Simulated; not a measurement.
# ErZn, a composed functional: a self-consistent calculation at fixed positions

Program: an electronic-structure code (development build), plane waves with its own PAW datasets. The cell is a known structure type with other elements put in, then strained and with its atoms displaced. It was generated, and needn't be a real material.

## Input

Lengths are in Å, energies in eV and positions fractional. Keys for the starting density, mixing and convergence are left out.

```yaml
crystal:
  lattice:
    - [3.487243, 0.058162, 0.034079]
    - [0.058162, 3.495818, 0.03475]
    - [0.034079, 0.03475, 3.474864]
  atoms:
    - { symbol: Er, position: [0.981627, 0.981998, 0.042613] }
    - { symbol: Zn, position: [0.544443, 0.488847, 0.517207] }
kpoints:
  mp_grid: { grid: [5, 5, 5], shift: [0.0, 0.5, 0.0] }
magnetization:
  spin_polarized: true
scf:
  occupations: { method: fermi_dirac }
hamiltonian:
  pseudopotentials: { kind: paw }
  xc:
    exchange: { pbe: { weight: 1.0, kappa: 0.723, mu: 0.131 } }
    correlation: { pbe: { weight: 1.0, beta: 0.0687 } }
basis:
  ecutwfc: 420
```

## Result

- Free energy: -15247.0176 eV per cell, -7623.5088 eV per atom (its zero depends on the PAW datasets)
- Energy extrapolated to zero smearing: -15246.9402 eV per cell
- Valence electrons: 34
- k-points at the start of the run: 63
- Spin: collinear
- Total spin moment of the cell: about 2.5 μB

Electrons near each atom are the smooth valence density's integral over a sphere (radii in Å: Er 1.40, Zn 1.40). The spheres may overlap, only waves up to 11 Å⁻¹ are summed, and the values aren't ionic charges. The spin moments are the program's own, from other spheres that don't overlap.

| Atom | Electrons | Spin moment, μB |
|---|---|---|
| Er 1 | 19.99 | 2.49 |
| Zn 2 | 11.32 | -0.01 |

Long-wave Fourier components of the smooth valence density, as its integral over the cell times exp(-iG·r), in electrons:

| h k l | d, Å | Re | Im |
|---|---|---|---|
| 0 1 0 | 3.494 | 6.62 | 1.15 |
| 1 0 0 | 3.485 | 6.92 | 4.37 |
| 0 0 1 | 3.474 | 6.14 | -3.20 |
| 1 1 0 | 2.509 | 19.7 | 1.30 |
| 0 1 1 | 2.488 | 19.9 | -2.22 |
| 1 0 1 | 2.484 | 19.4 | -4.74 |
| 0 1 -1 | 2.440 | 18.8 | 5.91 |
| 1 0 -1 | 2.437 | 18.8 | 3.37 |
| 1 -1 0 | 2.428 | 19.2 | -2.49 |
| 1 1 1 | 2.061 | 4.52 | 1.60 |
| 1 1 -1 | 2.008 | 2.82 | 5.57 |
| 1 -1 -1 | 1.990 | 3.78 | 4.23 |
| 1 -1 1 | 1.990 | 4.25 | 0.08 |
| 0 2 0 | 1.747 | 13.9 | 2.71 |

This state isn't known to be the ground state. An open f shell has many self-consistent states, and a run often ends in a higher one.
